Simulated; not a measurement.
# CrAg2S4Ba, a composed functional +U: a self-consistent calculation at fixed positions

Program: an electronic-structure code (development build), plane waves with its own PAW datasets. The cell is a known structure type with other elements put in, then strained and with its atoms displaced. It was generated, and needn't be a real material.

## Input

Lengths are in Å, energies in eV and positions fractional. Keys for the starting density, mixing and convergence are left out.

```yaml
crystal:
  lattice:
    - [-3.400218, 3.351142, 3.986439]
    - [3.363965, -3.420004, 4.014212]
    - [3.39117, 3.410956, -4.045088]
  atoms:
    - { symbol: Cr, position: [0.48775, 0.502131, 0.987752] }
    - { symbol: Ag, position: [0.723289, 0.245153, 0.465519] }
    - { symbol: Ag, position: [0.23113, 0.757817, 0.508029] }
    - { symbol: S, position: [0.514114, 0.544425, 0.362144] }
    - { symbol: S, position: [0.488962, 0.894438, 0.029333] }
    - { symbol: S, position: [0.181085, 0.185915, 0.645863] }
    - { symbol: S, position: [0.846712, 0.483501, 0.015471] }
    - { symbol: Ba, position: [0.001293, 0.010568, 0.03178] }
kpoints:
  mp_grid: { grid: [4, 4, 4], shift: [0.0, 0.5, 0.5] }
magnetization:
  spin_polarized: false
scf:
  occupations: { method: fermi_dirac }
  lower_state_search: "off"
hamiltonian:
  pseudopotentials: { kind: paw }
  xc: { exchange: { b88: 0.11, pbe: 0.89 }, correlation: pbe }
  hubbard:
    projectors: all-electron-ortho-atomic
    sites: [{ species: Cr, l: d, u_eff: 3.06 }]
basis:
  ecutwfc: 420
```

## Result

- Free energy: -28126.8323 eV per cell, -3515.8540 eV per atom (its zero depends on the PAW datasets)
- Energy extrapolated to zero smearing: -28126.7446 eV per cell
- Valence electrons: 86
- k-points at the start of the run: 32
- Spin: not polarised

Electrons near each atom are the smooth valence density's integral over a sphere (radii in Å: Cr 1.40, Ag 1.40, S 1.32, Ba 1.40). The spheres may overlap, only waves up to 11 Å⁻¹ are summed, and the values aren't ionic charges.

| Atom | Electrons |
|---|---|
| Cr 1 | 14.06 |
| Ag 2 | 18.11 |
| Ag 3 | 18.03 |
| S 4 | 5.39 |
| S 5 | 5.50 |
| S 6 | 5.62 |
| S 7 | 5.40 |
| Ba 8 | 7.35 |

Eigenvalues of the Hubbard occupation matrices (for one spin):

- Cr 1 3d: 0.33 0.37 0.41 0.57 0.82

Long-wave Fourier components of the smooth valence density, as its integral over the cell times exp(-iG·r), in electrons:

| h k l | d, Å | Re | Im |
|---|---|---|---|
| 0 1 -1 | 5.208 | -6.36 | 1.14 |
| 1 0 -1 | 5.184 | -13.1 | 1.16 |
| 0 1 0 | 5.138 | -7.69 | -0.87 |
| 1 0 0 | 5.120 | -10.8 | -1.38 |
| 1 -1 0 | 4.785 | -11.5 | -3.33 |
| 0 0 1 | 4.772 | -10.6 | -4.09 |
| 1 1 -1 | 4.000 | -19.4 | -0.18 |
| 1 -1 1 | 3.381 | 32.2 | 7.13 |
| 1 -1 -1 | 3.377 | 31.9 | 1.14 |
| 1 1 -2 | 3.094 | 37.1 | -9.32 |
| 0 2 -1 | 3.078 | 40.5 | 5.73 |
| 2 0 -1 | 3.060 | 37.3 | 14.9 |
| 1 1 0 | 3.038 | 35.4 | -3.33 |
| 0 1 -2 | 2.844 | -9.45 | 8.54 |

This state isn't known to be the ground state.
